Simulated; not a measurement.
# Ca4Si8, revPBE: a self-consistent calculation at fixed positions

Program: an electronic-structure code (development build), plane waves with its own PAW datasets. The cell is a known structure type with other elements put in, at an estimated volume. It was generated, and needn't be a real material.

## Input

Lengths are in Å, energies in eV and positions fractional. Keys for the starting density, mixing and convergence are left out.

```yaml
crystal:
  lattice:
    - [6.481457, 0.0, 0.0]
    - [0.0, 6.481457, 0.0]
    - [0.0, 0.0, 6.481457]
  atoms:
    - { symbol: Ca, position: [0.25, 0.25, 0.25] }
    - { symbol: Ca, position: [0.75, 0.75, 0.25] }
    - { symbol: Ca, position: [0.25, 0.75, 0.75] }
    - { symbol: Ca, position: [0.75, 0.25, 0.75] }
    - { symbol: Si, position: [0.9, 0.9, 0.9] }
    - { symbol: Si, position: [0.1, 0.1, 0.9] }
    - { symbol: Si, position: [0.9, 0.1, 0.1] }
    - { symbol: Si, position: [0.1, 0.9, 0.1] }
    - { symbol: Si, position: [0.6, 0.6, 0.6] }
    - { symbol: Si, position: [0.4, 0.4, 0.6] }
    - { symbol: Si, position: [0.6, 0.4, 0.4] }
    - { symbol: Si, position: [0.4, 0.6, 0.4] }
kpoints:
  mp_grid: { grid: [3, 3, 3], shift: [0.5, 0.5, 0.5] }
magnetization:
  spin_polarized: false
scf:
  occupations: { method: fermi_dirac }
  lower_state_search: "off"
hamiltonian:
  pseudopotentials: { kind: paw }
  xc: revpbe
basis:
  ecutwfc: 420
```

## Result

- Free energy: -12351.3834 eV per cell, -1029.2819 eV per atom (its zero depends on the PAW datasets)
- Energy extrapolated to zero smearing: -12351.3295 eV per cell
- Valence electrons: 72
- k-points at the start of the run: 4
- Spin: not polarised

Electrons near each atom are the smooth valence density's integral over a sphere (radii in Å: Ca 1.40, Si 1.40). The spheres may overlap, only waves up to 11 Å⁻¹ are summed, and the values aren't ionic charges.

| Atom | Electrons |
|---|---|
| Ca 1 | 8.80 |
| Ca 2 | 8.80 |
| Ca 3 | 8.80 |
| Ca 4 | 8.80 |
| Si 5 | 5.23 |
| Si 6 | 5.23 |
| Si 7 | 5.23 |
| Si 8 | 5.23 |
| Si 9 | 5.23 |
| Si 10 | 5.23 |
| Si 11 | 5.23 |
| Si 12 | 5.23 |

Long-wave Fourier components of the smooth valence density, as its integral over the cell times exp(-iG·r), in electrons:

| h k l | d, Å | Re | Im |
|---|---|---|---|
| 0 1 1 | 4.583 | 13.3 | 0.00 |
| 0 1 -1 | 4.583 | 13.3 | 0.00 |
| 1 0 1 | 4.583 | 13.3 | 0.00 |
| 1 0 -1 | 4.583 | 13.3 | 0.00 |
| 1 1 0 | 4.583 | 13.3 | 0.00 |
| 1 -1 0 | 4.583 | 13.3 | 0.00 |
| 1 1 1 | 3.742 | 0.00 | 23.4 |
| 1 1 -1 | 3.742 | 0.00 | -23.4 |
| 1 -1 1 | 3.742 | 0.00 | -23.4 |
| 1 -1 -1 | 3.742 | 0.00 | 23.4 |
| 0 0 2 | 3.241 | -20.2 | 0.00 |
| 0 2 0 | 3.241 | -20.2 | 0.00 |
| 2 0 0 | 3.241 | -20.2 | 0.00 |
| 1 1 2 | 2.646 | 1.28 | 0.00 |

This state isn't known to be the ground state.
